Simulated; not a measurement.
# Cr2F11BaLuRb, PBE +U: a self-consistent calculation at fixed positions

Program: an electronic-structure code (development build), plane waves with its own PAW datasets. The cell is a crystal's, with a point defect. It was generated, and needn't be a real material.

## Input

Lengths are in Å, energies in eV and positions fractional. Keys for the starting density, mixing and convergence are left out.

```yaml
crystal:
  lattice:
    - [-0.028704, 5.974138, 0.024411]
    - [6.00297, -0.028704, -0.005024]
    - [2.993397, 2.942284, -7.378692]
  atoms:
    - { symbol: Cr, position: [0.630099, 0.612684, 0.727671], spin: 3.0 }
    - { symbol: Cr, position: [0.373334, 0.388079, 0.261879], spin: -3.0 }
    - { symbol: F, position: [0.602654, 0.58694, 0.270082] }
    - { symbol: F, position: [0.593383, 0.132831, 0.280739] }
    - { symbol: F, position: [0.139158, 0.144296, 0.261877] }
    - { symbol: F, position: [0.162634, 0.593671, 0.260234] }
    - { symbol: F, position: [0.428476, 0.851627, 0.736099] }
    - { symbol: F, position: [0.415819, 0.421948, 0.734234] }
    - { symbol: F, position: [0.850188, 0.411834, 0.736642] }
    - { symbol: F, position: [0.873662, 0.870266, 0.715399] }
    - { symbol: F, position: [0.240591, 0.26634, 0.49644] }
    - { symbol: F, position: [0.730711, 0.731587, 0.504612] }
    - { symbol: F, position: [0.479359, 0.497683, 0.015315] }
    - { symbol: Ba, position: [0.773452, 0.260243, 0.492959] }
    - { symbol: Lu, position: [0.239228, 0.732534, 0.507482] }
    - { symbol: Rb, position: [0.991172, 0.015607, 0.999898] }
kpoints:
  mp_grid: { grid: [3, 3, 3], shift: [0.0, 0.0, 0.0] }
magnetization:
  spin_polarized: true
scf:
  occupations: { method: gaussian, width: 0.0213 }
hamiltonian:
  pseudopotentials: { kind: paw }
  xc: pbe
  hubbard:
    sites: [{ species: Cr, l: d, u_eff: 1.32 }]
    projectors: all-electron-ortho-atomic
basis:
  ecutwfc: 420
```

## Result

- Free energy: -39608.8708 eV per cell, -2475.5544 eV per atom (its zero depends on the PAW datasets)
- Energy extrapolated to zero smearing: -39608.8692 eV per cell
- Valence electrons: 149
- k-points at the start of the run: 14
- Spin: collinear
- Total spin moment of the cell: about -0.8 μB

Electrons near each atom are the smooth valence density's integral over a sphere (radii in Å: Cr 1.40, F 0.96, Ba 1.40, Lu 1.40, Rb 1.40). The spheres may overlap, only waves up to 11 Å⁻¹ are summed, and the values aren't ionic charges. The spin moments are the program's own, from other spheres that don't overlap.

| Atom | Electrons | Spin moment, μB |
|---|---|---|
| Cr 1 | 15.80 | 2.00 |
| Cr 2 | 15.22 | -2.24 |
| F 3 | 6.74 | -0.02 |
| F 4 | 6.70 | -0.01 |
| F 5 | 6.70 | -0.01 |
| F 6 | 6.77 | -0.03 |
| F 7 | 6.72 | 0.01 |
| F 8 | 6.82 | 0.04 |
| F 9 | 6.77 | 0.02 |
| F 10 | 6.70 | 0.00 |
| F 11 | 6.79 | -0.03 |
| F 12 | 6.84 | 0.05 |
| F 13 | 6.76 | -0.03 |
| Ba 14 | 7.37 | 0.00 |
| Lu 15 | 22.49 | -0.24 |
| Rb 16 | 7.43 | 0.00 |

Long-wave Fourier components of the smooth valence density, as its integral over the cell times exp(-iG·r), in electrons:

| h k l | d, Å | Re | Im |
|---|---|---|---|
| 0 0 1 | 7.388 | -39.1 | -0.06 |
| 0 1 1 | 5.564 | -17.5 | -15.7 |
| 0 1 0 | 5.558 | -27.8 | 14.3 |
| 1 0 0 | 5.554 | -20.5 | -14.3 |
| 1 0 1 | 5.523 | -22.2 | 13.0 |
| 1 -1 0 | 4.255 | 22.8 | 5.10 |
| 1 1 1 | 4.214 | 22.2 | -0.21 |
| 1 0 -1 | 3.816 | 20.7 | 11.4 |
| 0 1 2 | 3.811 | 25.2 | 15.3 |
| 0 1 -1 | 3.805 | 25.3 | -15.6 |
| 1 0 2 | 3.785 | 22.9 | -15.2 |
| 1 -1 -1 | 3.698 | 17.7 | 0.63 |
| 0 0 2 | 3.694 | -19.9 | -4.28 |
| 1 -1 1 | 3.676 | 22.0 | -1.56 |

This state isn't known to be the ground state.
